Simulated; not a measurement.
# Ag4Yb4, PBE: a self-consistent calculation at fixed positions

Program: an electronic-structure code (development build), plane waves with its own PAW datasets. The cell is strained, with displaced atoms. It was generated, and needn't be a real material.

## Input

Lengths are in Å, energies in eV and positions fractional. Keys for the starting density, mixing and convergence are left out.

```yaml
crystal:
  lattice:
    - [7.277624, 0.055507, -0.112138]
    - [0.034153, 4.54566, -0.014551]
    - [-0.089104, -0.018791, 5.892987]
  atoms:
    - { symbol: Ag, position: [0.064167, 0.233405, 0.602366] }
    - { symbol: Ag, position: [0.475914, 0.746486, 0.093792] }
    - { symbol: Ag, position: [0.508041, 0.253048, 0.865356] }
    - { symbol: Ag, position: [0.943571, 0.782124, 0.410745] }
    - { symbol: Yb, position: [0.170673, 0.228546, 0.134605] }
    - { symbol: Yb, position: [0.334563, 0.750617, 0.638948] }
    - { symbol: Yb, position: [0.666463, 0.257729, 0.358936] }
    - { symbol: Yb, position: [0.857628, 0.73879, 0.83433] }
kpoints:
  mp_grid: { grid: [3, 4, 3], shift: [0.5, 0.5, 0.5] }
magnetization:
  spin_polarized: true
scf:
  occupations: { method: fermi_dirac }
hamiltonian:
  pseudopotentials: { kind: paw }
  xc: pbe
basis:
  ecutwfc: 420
```

## Result

- Free energy: -85543.6666 eV per cell, -10692.9583 eV per atom (its zero depends on the PAW datasets)
- Energy extrapolated to zero smearing: -85543.4575 eV per cell
- Valence electrons: 172
- k-points at the start of the run: 18
- Spin: collinear, with every site's spin moment under 0.01 μB

Electrons near each atom are the smooth valence density's integral over a sphere (radii in Å: Ag 1.40, Yb 1.40). The spheres may overlap, only waves up to 11 Å⁻¹ are summed, and the values aren't ionic charges.

| Atom | Electrons |
|---|---|
| Ag 1 | 18.28 |
| Ag 2 | 18.22 |
| Ag 3 | 18.23 |
| Ag 4 | 18.30 |
| Yb 5 | 22.02 |
| Yb 6 | 22.08 |
| Yb 7 | 22.01 |
| Yb 8 | 22.06 |

Long-wave Fourier components of the smooth valence density, as its integral over the cell times exp(-iG·r), in electrons:

| h k l | d, Å | Re | Im |
|---|---|---|---|
| 1 0 0 | 7.274 | -0.18 | -4.68 |
| 0 0 1 | 5.891 | -4.87 | 6.70 |
| 1 0 -1 | 4.648 | -27.1 | -6.12 |
| 0 1 0 | 4.545 | 4.54 | -0.07 |
| 1 0 1 | 4.511 | -17.4 | -3.41 |
| 1 1 0 | 3.881 | -0.76 | -0.70 |
| 1 -1 0 | 3.829 | 11.9 | -6.48 |
| 2 0 0 | 3.637 | 16.7 | 4.42 |
| 0 1 -1 | 3.609 | 19.9 | 1.78 |
| 0 1 1 | 3.588 | -24.9 | -3.89 |
| 1 1 -1 | 3.273 | -22.3 | -0.04 |
| 1 -1 -1 | 3.227 | 17.6 | 1.45 |
| 1 1 1 | 3.209 | -33.7 | -8.34 |
| 1 -1 1 | 3.194 | 27.7 | 0.37 |

This state isn't known to be the ground state.
